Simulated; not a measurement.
# TaRe3, r2SCAN0: a self-consistent calculation at fixed positions

Program: an electronic-structure code (development build), plane waves with its own PAW datasets. The cell is a known structure type with other elements put in, at an estimated volume. It was generated, and needn't be a real material.

## Input

Lengths are in Å, energies in eV and positions fractional. Keys for the starting density, mixing and convergence are left out.

```yaml
crystal:
  lattice:
    - [0.0, 3.758814, 0.0]
    - [3.758814, 0.0, 0.0]
    - [1.879407, 1.879407, -4.178515]
  atoms:
    - { symbol: Ta, position: [0.5, 0.5, 0.0] }
    - { symbol: Re, position: [0.0, 0.0, 0.0] }
    - { symbol: Re, position: [0.75, 0.25, 0.5] }
    - { symbol: Re, position: [0.25, 0.75, 0.5] }
kpoints:
  mp_grid: { grid: [3, 3, 3], shift: [0, 0, 0] }
magnetization:
  spin_polarized: false
scf:
  occupations: { method: gaussian, width: 0.2623 }
hamiltonian:
  pseudopotentials: { kind: paw }
  xc: r2scan0
basis:
  ecutwfc: 500
```

## Result

The hybrid ran on the mesh above. Its free energy and density were then corrected to a 5×5×4 mesh, by adding the change that an r2SCAN run showed between the two meshes.

- Free energy: -42569.2480 eV per cell, -10642.3120 eV per atom (its zero depends on the PAW datasets)
- Valence electrons: 58
- k-points at the start of the run: 6
- Spin: not polarised

Electrons near each atom are the smooth valence density's integral over a sphere (radii in Å: Ta 1.40, Re 1.40). The spheres may overlap, only waves up to 11 Å⁻¹ are summed, and the values aren't ionic charges.

| Atom | Electrons |
|---|---|
| Ta 1 | 11.68 |
| Re 2 | 14.05 |
| Re 3 | 14.03 |
| Re 4 | 14.03 |

Long-wave Fourier components of the smooth valence density, as its integral over the cell times exp(-iG·r), in electrons:

| h k l | d, Å | Re | Im |
|---|---|---|---|
| 0 0 1 | 4.178 | -1.85 | 0.00 |
| 0 1 0 | 3.428 | 1.78 | 0.00 |
| 0 1 1 | 3.428 | 1.78 | 0.00 |
| 1 0 0 | 3.428 | 1.78 | 0.00 |
| 1 0 1 | 3.428 | 1.78 | 0.00 |
| 1 1 1 | 2.658 | -1.54 | 0.00 |
| 1 -1 0 | 2.658 | -1.54 | 0.00 |
| 1 1 0 | 2.243 | 20.8 | 0.00 |
| 1 1 2 | 2.243 | 20.8 | 0.00 |
| 1 -1 1 | 2.243 | 20.8 | 0.00 |
| 1 -1 -1 | 2.243 | 20.8 | 0.00 |
| 0 1 2 | 2.238 | 1.30 | 0.00 |
| 0 1 -1 | 2.238 | 1.31 | 0.00 |
| 1 0 2 | 2.238 | 1.30 | 0.00 |

This state isn't known to be the ground state.
